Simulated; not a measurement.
# F12Co2Sn2, revPBE: a self-consistent calculation at fixed positions

Program: an electronic-structure code (development build), plane waves with its own PAW datasets. The cell is a slab in vacuum. It was generated, and needn't be a real material.

## Input

Lengths are in Å, energies in eV and positions fractional. Keys for the starting density, mixing and convergence are left out.

```yaml
crystal:
  lattice:
    - [9.048669, 0.0, 0.0]
    - [-1.393043, 4.846235, 0.0]
    - [0.0, 0.0, 21.35884255]
  atoms:
    - { symbol: F, position: [0.865577, 0.457636, 0.49000136] }
    - { symbol: F, position: [0.423777, 0.733228, 0.59160115] }
    - { symbol: F, position: [0.2106, 0.593976, 0.39796164] }
    - { symbol: F, position: [0.769372, 0.887016, 0.50856868] }
    - { symbol: F, position: [0.045629, 0.094419, 0.44258389] }
    - { symbol: F, position: [0.590939, 0.408125, 0.55071596] }
    - { symbol: F, position: [0.347684, 0.077039, 0.49293006] }
    - { symbol: F, position: [0.902872, 0.360926, 0.60203836] }
    - { symbol: F, position: [0.439015, 0.629575, 0.46713065] }
    - { symbol: F, position: [0.984456, 0.894896, 0.57351318] }
    - { symbol: F, position: [0.609502, 0.109933, 0.42494494] }
    - { symbol: F, position: [0.175812, 0.401837, 0.53524724] }
    - { symbol: Co, position: [0.104197, 0.765701, 0.48763021] }
    - { symbol: Co, position: [0.664028, 0.057151, 0.59490066] }
    - { symbol: Sn, position: [0.811202, 0.103372, 0.42709225] }
    - { symbol: Sn, position: [0.386486, 0.389995, 0.53954927] }
kpoints:
  mp_grid: { grid: [2, 4, 1], shift: [0.5, 0.0, 0.0] }
magnetization:
  spin_polarized: false
scf:
  occupations: { method: fermi_dirac, width: 0.1495 }
  lower_state_search: "off"
hamiltonian:
  pseudopotentials: { kind: paw }
  xc: revpbe
efield:
  axis: 3
  dipole_correction: true
basis:
  ecutwfc: 420
```

## Result

- Free energy: -32024.9405 eV per cell, -2001.5588 eV per atom (its zero depends on the PAW datasets)
- Energy extrapolated to zero smearing: -32024.1581 eV per cell
- Valence electrons: 146
- k-points at the start of the run: 4
- Spin: not polarised

Electrons near each atom are the smooth valence density's integral over a sphere (radii in Å: F 0.96, Co 1.39, Sn 1.40). The spheres may overlap, only waves up to 11 Å⁻¹ are summed, and the values aren't ionic charges.

| Atom | Electrons |
|---|---|
| F 1 | 6.62 |
| F 2 | 6.69 |
| F 3 | 6.47 |
| F 4 | 6.66 |
| F 5 | 6.62 |
| F 6 | 6.75 |
| F 7 | 6.76 |
| F 8 | 6.48 |
| F 9 | 6.72 |
| F 10 | 6.48 |
| F 11 | 6.72 |
| F 12 | 6.71 |
| Co 13 | 15.63 |
| Co 14 | 15.60 |
| Sn 15 | 12.44 |
| Sn 16 | 13.31 |

Long-wave Fourier components of the smooth valence density, as the integral over the cell of the density times exp(-iG·r), in electrons:

| h k l | d, Å | Re | Im |
|---|---|---|---|
| 0 0 1 | 21.359 | -134 | 8.58 |
| 0 0 2 | 10.679 | 101 | -13.7 |
| 1 0 0 | 8.697 | 1.58 | 5.82 |
| 1 0 1 | 8.055 | -7.78 | -10.6 |
| 1 0 -1 | 8.055 | 3.75 | 4.13 |
| 0 0 3 | 7.120 | -57.6 | 13.3 |
| 1 0 2 | 6.744 | 11.5 | 9.37 |
| 1 0 -2 | 6.744 | -5.03 | -16.5 |
| 1 0 3 | 5.509 | -11.0 | -3.46 |
| 1 0 -3 | 5.509 | 0.92 | 27.7 |
| 0 0 4 | 5.340 | 17.8 | -7.80 |
| 0 1 0 | 4.846 | 9.81 | -5.42 |
| 1 -1 0 | 4.840 | -15.1 | 18.8 |
| 0 1 1 | 4.726 | -6.00 | 2.74 |

This state isn't known to be the ground state. Spin polarisation was switched off, and a magnetic state may lie much lower.
